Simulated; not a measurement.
# Pb4F4Cl4, PBE: a self-consistent calculation at fixed positions

Program: an electronic-structure code (development build), plane waves with its own PAW datasets. The cell is a slab in vacuum. It was generated, and needn't be a real material.

## Input

Lengths are in Å, energies in eV and positions fractional. Keys for the starting density, mixing and convergence are left out.

```yaml
crystal:
  lattice:
    - [4.133131, 0.0, 0.0]
    - [0.370152, -4.001783, 0.0]
    - [0.0, 0.0, 21.777176]
  atoms:
    - { symbol: Pb, position: [0.285123, 0.358191, 0.309172] }
    - { symbol: Pb, position: [0.382706, 0.375079, 0.639194] }
    - { symbol: Pb, position: [0.757202, 0.767751, 0.175298] }
    - { symbol: Pb, position: [0.807912, 0.880147, 0.50015] }
    - { symbol: F, position: [0.220557, 0.824013, 0.217997] }
    - { symbol: F, position: [0.365496, 0.887491, 0.582559] }
    - { symbol: F, position: [0.749643, 0.296573, 0.245587] }
    - { symbol: F, position: [0.838518, 0.481938, 0.584283] }
    - { symbol: Cl, position: [0.293728, 0.217907, 0.123336] }
    - { symbol: Cl, position: [0.342873, 0.381403, 0.4616] }
    - { symbol: Cl, position: [0.754377, 0.782309, 0.01189] }
    - { symbol: Cl, position: [0.889247, 0.868131, 0.354028] }
kpoints:
  mp_grid: { grid: [5, 5, 1], shift: [0.0, 0.0, 0.0] }
magnetization:
  spin_polarized: false
scf:
  occupations: { method: fermi_dirac }
  lower_state_search: "off"
hamiltonian:
  pseudopotentials: { kind: paw }
  xc: pbe
basis:
  ecutwfc: 420
```

## Result

- Free energy: -55181.2801 eV per cell, -4598.4400 eV per atom (its zero depends on the PAW datasets)
- Energy extrapolated to zero smearing: -55181.1377 eV per cell
- Valence electrons: 112
- k-points at the start of the run: 13
- Spin: not polarised

Electrons near each atom are the smooth valence density's integral over a sphere (radii in Å: Pb 1.40, F 0.96, Cl 1.28). The spheres may overlap, only waves up to 11 Å⁻¹ are summed, and the values aren't ionic charges.

| Atom | Electrons |
|---|---|
| Pb 1 | 11.79 |
| Pb 2 | 11.83 |
| Pb 3 | 11.87 |
| Pb 4 | 11.79 |
| F 5 | 6.72 |
| F 6 | 6.69 |
| F 7 | 6.69 |
| F 8 | 6.69 |
| Cl 9 | 6.17 |
| Cl 10 | 6.21 |
| Cl 11 | 5.91 |
| Cl 12 | 6.24 |

Long-wave Fourier components of the smooth valence density, as its integral over the cell times exp(-iG·r), in electrons:

| h k l | d, Å | Re | Im |
|---|---|---|---|
| 0 0 1 | 21.777 | -30.8 | -33.9 |
| 0 0 2 | 10.889 | -1.86 | -27.8 |
| 0 0 3 | 7.259 | -4.14 | 26.8 |
| 0 0 4 | 5.444 | 0.69 | -2.52 |
| 0 0 5 | 4.355 | 7.84 | -1.04 |
| 1 0 0 | 4.116 | -5.13 | 2.62 |
| 1 0 1 | 4.044 | 5.62 | -1.96 |
| 1 0 -1 | 4.044 | -0.66 | 11.4 |
| 0 1 0 | 4.002 | -3.49 | 4.88 |
| 0 1 1 | 3.936 | 8.29 | 0.32 |
| 0 1 -1 | 3.936 | 1.24 | 9.64 |
| 1 0 2 | 3.850 | 2.19 | 19.4 |
| 1 0 -2 | 3.850 | 0.06 | 1.92 |
| 0 1 2 | 3.756 | 11.7 | 12.6 |

This state isn't known to be the ground state.
